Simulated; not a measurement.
# PtNb, HSE06: a self-consistent calculation at fixed positions

Program: an electronic-structure code (development build), plane waves with its own PAW datasets. The cell is a known structure type with other elements put in, at an estimated volume. It was generated, and needn't be a real material.

## Input

Lengths are in Å, energies in eV and positions fractional. Keys for the starting density, mixing and convergence are left out.

```yaml
crystal:
  lattice:
    - [3.311342, 0.0, 0.0]
    - [0.0, 3.311342, 0.0]
    - [0.0, 0.0, 3.311342]
  atoms:
    - { symbol: Pt, position: [0.0, 0.0, 0.0] }
    - { symbol: Nb, position: [0.5, 0.5, 0.5] }
kpoints:
  mp_grid: { grid: [4, 4, 4], shift: [0, 0, 0] }
magnetization:
  spin_polarized: false
scf:
  occupations: { method: fermi_dirac, width: 0.0724 }
hamiltonian:
  pseudopotentials: { kind: paw }
  xc: hse06
basis:
  ecutwfc: 420
```

## Result

The hybrid ran on the mesh above. Its free energy and density were then corrected to a 5×5×5 mesh, by adding the change that a PBE run showed between the two meshes.

- Free energy: -17079.7955 eV per cell, -8539.8978 eV per atom (its zero depends on the PAW datasets)
- Valence electrons: 31
- k-points at the start of the run: 10
- Spin: not polarised

Electrons near each atom are the smooth valence density's integral over a sphere (radii in Å: Pt 1.40, Nb 1.40). The spheres may overlap, only waves up to 11 Å⁻¹ are summed, and the values aren't ionic charges.

| Atom | Electrons |
|---|---|
| Pt 1 | 17.09 |
| Nb 2 | 11.08 |

Long-wave Fourier components of the smooth valence density, as the integral over the cell of the density times exp(-iG·r), in electrons:

| h k l | d, Å | Re | Im |
|---|---|---|---|
| 0 0 1 | 3.311 | 4.46 | 0.00 |
| 0 1 0 | 3.311 | 4.46 | 0.00 |
| 1 0 0 | 3.311 | 4.46 | 0.00 |
| 0 1 1 | 2.341 | 12.9 | 0.00 |
| 0 1 -1 | 2.341 | 12.9 | 0.00 |
| 1 0 1 | 2.341 | 12.9 | 0.00 |
| 1 0 -1 | 2.341 | 12.9 | 0.00 |
| 1 1 0 | 2.341 | 12.9 | 0.00 |
| 1 -1 0 | 2.341 | 12.9 | 0.00 |
| 1 1 1 | 1.912 | 2.40 | 0.00 |
| 1 1 -1 | 1.912 | 2.40 | 0.00 |
| 1 -1 1 | 1.912 | 2.40 | 0.00 |
| 1 -1 -1 | 1.912 | 2.40 | 0.00 |
| 0 0 2 | 1.656 | 6.74 | 0.00 |

This state isn't known to be the ground state.
